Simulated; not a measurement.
# Li6O6Te, r2SCAN: a self-consistent calculation at fixed positions

Program: an electronic-structure code (development build), plane waves with its own PAW datasets. The cell is disordered. It was generated, and needn't be a real material.

## Input

Lengths are in Å, energies in eV and positions fractional. Keys for the starting density, mixing and convergence are left out.

```yaml
crystal:
  lattice:
    - [5.066551, 0.504983, 0.468255]
    - [0.56974, 4.513225, 0.954318]
    - [-1.221652, 0.213314, 5.814489]
  atoms:
    - { symbol: Li, position: [0.819098, 0.486081, 0.890479] }
    - { symbol: Li, position: [0.128687, 0.042672, 0.178566] }
    - { symbol: Li, position: [0.879332, 0.189791, 0.593313] }
    - { symbol: Li, position: [0.750463, 0.756154, 0.483542] }
    - { symbol: Li, position: [0.36941, 0.912029, 0.69201] }
    - { symbol: Li, position: [0.066035, 0.537043, 0.252626] }
    - { symbol: O, position: [0.423711, 0.645705, 0.330384] }
    - { symbol: O, position: [0.561308, 0.908196, 0.020612] }
    - { symbol: O, position: [0.571273, 0.204471, 0.31397] }
    - { symbol: O, position: [0.402207, 0.332387, 0.51541] }
    - { symbol: O, position: [0.934692, 0.877751, 0.928301] }
    - { symbol: O, position: [0.66844, 0.509277, 0.192827] }
    - { symbol: Te, position: [0.353466, 0.407313, 0.94597] }
kpoints:
  mp_grid: { grid: [4, 4, 3], shift: [0.5, 0.5, 0.0] }
magnetization:
  spin_polarized: false
scf:
  occupations: { method: fermi_dirac }
  lower_state_search: "off"
hamiltonian:
  pseudopotentials: { kind: paw }
  xc: r2scan
basis:
  ecutwfc: 500
```

## Result

- Free energy: -11621.2162 eV per cell, -893.9397 eV per atom (its zero depends on the PAW datasets)
- Energy extrapolated to zero smearing: -11621.1672 eV per cell
- Valence electrons: 70
- k-points at the start of the run: 24
- Spin: not polarised

Electrons near each atom are the smooth valence density's integral over a sphere (radii in Å: Li 1.40, O 0.95, Te 1.40). The spheres may overlap, only waves up to 11 Å⁻¹ are summed, and the values aren't ionic charges.

| Atom | Electrons |
|---|---|
| Li 1 | 3.23 |
| Li 2 | 3.11 |
| Li 3 | 2.83 |
| Li 4 | 2.95 |
| Li 5 | 3.02 |
| Li 6 | 3.41 |
| O 7 | 5.59 |
| O 8 | 5.53 |
| O 9 | 5.62 |
| O 10 | 5.52 |
| O 11 | 5.52 |
| O 12 | 5.62 |
| Te 13 | 14.20 |

Long-wave Fourier components of the smooth valence density, as its integral over the cell times exp(-iG·r), in electrons:

| h k l | d, Å | Re | Im |
|---|---|---|---|
| 0 0 1 | 5.729 | 12.7 | -7.91 |
| 1 0 0 | 4.897 | -19.3 | -2.95 |
| 0 1 0 | 4.379 | -10.6 | -4.03 |
| 1 0 -1 | 4.078 | -3.33 | -9.28 |
| 0 1 1 | 3.981 | -0.78 | 7.80 |
| 1 1 0 | 3.808 | 2.60 | 12.8 |
| 1 0 1 | 3.446 | 4.84 | 5.02 |
| 1 1 1 | 3.299 | -7.17 | 1.34 |
| 0 1 -1 | 3.129 | -2.15 | -1.04 |
| 1 1 -1 | 3.058 | 1.19 | 7.57 |
| 1 -1 -1 | 2.915 | 8.81 | -1.30 |
| 1 -1 0 | 2.902 | 12.2 | 0.04 |
| 0 0 2 | 2.864 | 8.09 | 9.06 |
| 0 1 2 | 2.722 | -0.18 | -7.91 |

This state isn't known to be the ground state.
